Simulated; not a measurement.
# S8Tb4K2Cu2, PBE: a self-consistent calculation at fixed positions

Program: an electronic-structure code (development build), plane waves with its own PAW datasets. The cell is strained, with displaced atoms. It was generated, and needn't be a real material.

## Input

Lengths are in Å, energies in eV and positions fractional. Keys for the starting density, mixing and convergence are left out.

```yaml
crystal:
  lattice:
    - [4.009358, -0.037052, 0.040001]
    - [2.067356, -6.994027, -0.074488]
    - [-0.138213, -0.193002, -13.800131]
  atoms:
    - { symbol: S, position: [0.425082, 0.175762, 0.726515] }
    - { symbol: S, position: [0.548429, 0.861177, 0.24493] }
    - { symbol: Tb, position: [0.360218, 0.260571, 0.948285] }
    - { symbol: Tb, position: [0.628599, 0.715709, 0.434156] }
    - { symbol: Tb, position: [0.599454, 0.750655, 0.05962] }
    - { symbol: Tb, position: [0.397474, 0.280297, 0.568197] }
    - { symbol: K, position: [0.19617, 0.770884, 0.744781] }
    - { symbol: K, position: [0.96358, 0.205376, 0.252566] }
    - { symbol: Cu, position: [0.859698, 0.302635, 0.749277] }
    - { symbol: Cu, position: [0.178341, 0.68072, 0.2484] }
    - { symbol: S, position: [0.238035, 0.472018, 0.374869] }
    - { symbol: S, position: [0.652137, 0.510316, 0.893774] }
    - { symbol: S, position: [0.704832, 0.543692, 0.620265] }
    - { symbol: S, position: [0.370971, 0.445228, 0.113474] }
    - { symbol: S, position: [0.959008, 0.029385, 0.991993] }
    - { symbol: S, position: [0.963628, 0.001894, 0.520921] }
kpoints:
  mp_grid: { grid: [5, 3, 2], shift: [0.0, 0.0, 0.5] }
magnetization:
  spin_polarized: false
scf:
  occupations: { method: fermi_dirac }
  lower_state_search: "off"
hamiltonian:
  pseudopotentials: { kind: paw }
  xc: pbe
basis:
  ecutwfc: 420
```

## Result

- Free energy: -63319.7503 eV per cell, -3957.4844 eV per atom (its zero depends on the PAW datasets)
- Energy extrapolated to zero smearing: -63318.1099 eV per cell
- Valence electrons: 180
- k-points at the start of the run: 15
- Spin: not polarised

Electrons near each atom are the smooth valence density's integral over a sphere (radii in Å: S 1.32, Tb 1.40, K 1.40, Cu 1.40). The spheres may overlap, only waves up to 11 Å⁻¹ are summed, and the values aren't ionic charges.

| Atom | Electrons |
|---|---|
| S 1 | 5.63 |
| S 2 | 5.44 |
| Tb 3 | 16.94 |
| Tb 4 | 16.78 |
| Tb 5 | 16.79 |
| Tb 6 | 17.03 |
| K 7 | 7.86 |
| K 8 | 7.86 |
| Cu 9 | 18.73 |
| Cu 10 | 18.66 |
| S 11 | 5.41 |
| S 12 | 5.38 |
| S 13 | 5.39 |
| S 14 | 5.33 |
| S 15 | 5.40 |
| S 16 | 5.26 |

Long-wave Fourier components of the smooth valence density, as its integral over the cell times exp(-iG·r), in electrons:

| h k l | d, Å | Re | Im |
|---|---|---|---|
| 0 0 1 | 13.794 | 0.63 | 0.04 |
| 0 1 0 | 6.973 | -22.3 | -3.20 |
| 0 0 2 | 6.897 | -0.78 | -5.24 |
| 0 1 1 | 6.294 | 52.0 | -1.24 |
| 0 1 -1 | 6.154 | -43.6 | -2.12 |
| 0 1 2 | 4.973 | 4.51 | -3.36 |
| 0 1 -2 | 4.837 | 9.54 | 1.65 |
| 0 0 3 | 4.598 | 9.95 | 2.54 |
| 0 1 3 | 3.889 | 23.9 | -3.11 |
| 1 1 0 | 3.872 | -0.12 | -4.59 |
| 1 0 0 | 3.833 | -20.1 | -5.78 |
| 0 1 -3 | 3.790 | -22.1 | -5.31 |
| 1 1 -1 | 3.739 | -8.48 | -5.86 |
| 1 0 -1 | 3.720 | 9.15 | -3.52 |

This state isn't known to be the ground state.
